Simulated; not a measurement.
# Re4O8Mg2, a composed functional: a self-consistent calculation at fixed positions

Program: an electronic-structure code (development build), plane waves with its own PAW datasets. The cell is a known structure type with other elements put in, at an estimated volume. It was generated, and needn't be a real material.

## Input

Lengths are in Å, energies in eV and positions fractional. Keys for the starting density, mixing and convergence are left out.

```yaml
crystal:
  lattice:
    - [0.0, 3.99628157, 3.99628157]
    - [3.99628157, 0.0, 3.99628157]
    - [3.99628157, 3.99628157, 0.0]
  atoms:
    - { symbol: Re, position: [0.625, 0.625, 0.625] }
    - { symbol: Re, position: [0.125, 0.625, 0.625] }
    - { symbol: Re, position: [0.625, 0.625, 0.125] }
    - { symbol: Re, position: [0.625, 0.125, 0.625] }
    - { symbol: O, position: [0.361, 0.361, 0.361] }
    - { symbol: O, position: [0.333, 0.889, 0.889] }
    - { symbol: O, position: [0.361, 0.361, 0.917] }
    - { symbol: O, position: [0.889, 0.333, 0.889] }
    - { symbol: O, position: [0.917, 0.361, 0.361] }
    - { symbol: O, position: [0.889, 0.889, 0.889] }
    - { symbol: O, position: [0.361, 0.917, 0.361] }
    - { symbol: O, position: [0.889, 0.889, 0.333] }
    - { symbol: Mg, position: [0.0, 0.0, 0.0] }
    - { symbol: Mg, position: [0.25, 0.25, 0.25] }
kpoints:
  mp_grid: { grid: [4, 4, 4], shift: [0.0, 0.0, 0.0] }
magnetization:
  spin_polarized: false
scf:
  occupations: { method: gaussian, width: 0.111 }
  lower_state_search: "off"
hamiltonian:
  pseudopotentials: { kind: paw }
  xc: { exchange: { slater: 0.19, rpw86: 0.81 }, correlation: lda }
basis:
  ecutwfc: 420
```

## Result

- Free energy: -52265.7055 eV per cell, -3733.2647 eV per atom (its zero depends on the PAW datasets)
- Energy extrapolated to zero smearing: -52265.6920 eV per cell
- Valence electrons: 128
- k-points at the start of the run: 8
- Spin: not polarised

Electrons near each atom are the smooth valence density's integral over a sphere (radii in Å: Re 1.40, O 0.95, Mg 1.40). The spheres may overlap, only waves up to 11 Å⁻¹ are summed, and the values aren't ionic charges.

| Atom | Electrons |
|---|---|
| Re 1 | 14.01 |
| Re 2 | 14.01 |
| Re 3 | 14.01 |
| Re 4 | 14.01 |
| O 5 | 5.99 |
| O 6 | 5.99 |
| O 7 | 5.99 |
| O 8 | 5.99 |
| O 9 | 5.99 |
| O 10 | 5.99 |
| O 11 | 5.99 |
| O 12 | 5.99 |
| Mg 13 | 15.59 |
| Mg 14 | 15.59 |

Long-wave Fourier components of the smooth valence density, as its integral over the cell times exp(-iG·r), in electrons:

| h k l | d, Å | Re | Im |
|---|---|---|---|
| 0 1 0 | 4.614 | -3.59 | 3.59 |
| 1 0 0 | 4.614 | -3.59 | 3.59 |
| 0 0 1 | 4.614 | -3.59 | 3.59 |
| 1 1 1 | 4.614 | -3.59 | -3.59 |
| 0 1 -1 | 2.826 | 15.3 | 0.00 |
| 1 0 -1 | 2.826 | 15.3 | 0.00 |
| 1 2 1 | 2.826 | 15.3 | 0.00 |
| 1 -1 0 | 2.826 | 15.3 | 0.00 |
| 2 1 1 | 2.826 | 15.3 | 0.00 |
| 1 1 2 | 2.826 | 15.3 | 0.00 |
| 1 2 0 | 2.410 | 16.3 | 16.3 |
| 1 -1 1 | 2.410 | 16.3 | -16.3 |
| 1 -1 -1 | 2.410 | 16.3 | 16.3 |
| 2 1 0 | 2.410 | 16.3 | 16.3 |

This state isn't known to be the ground state.
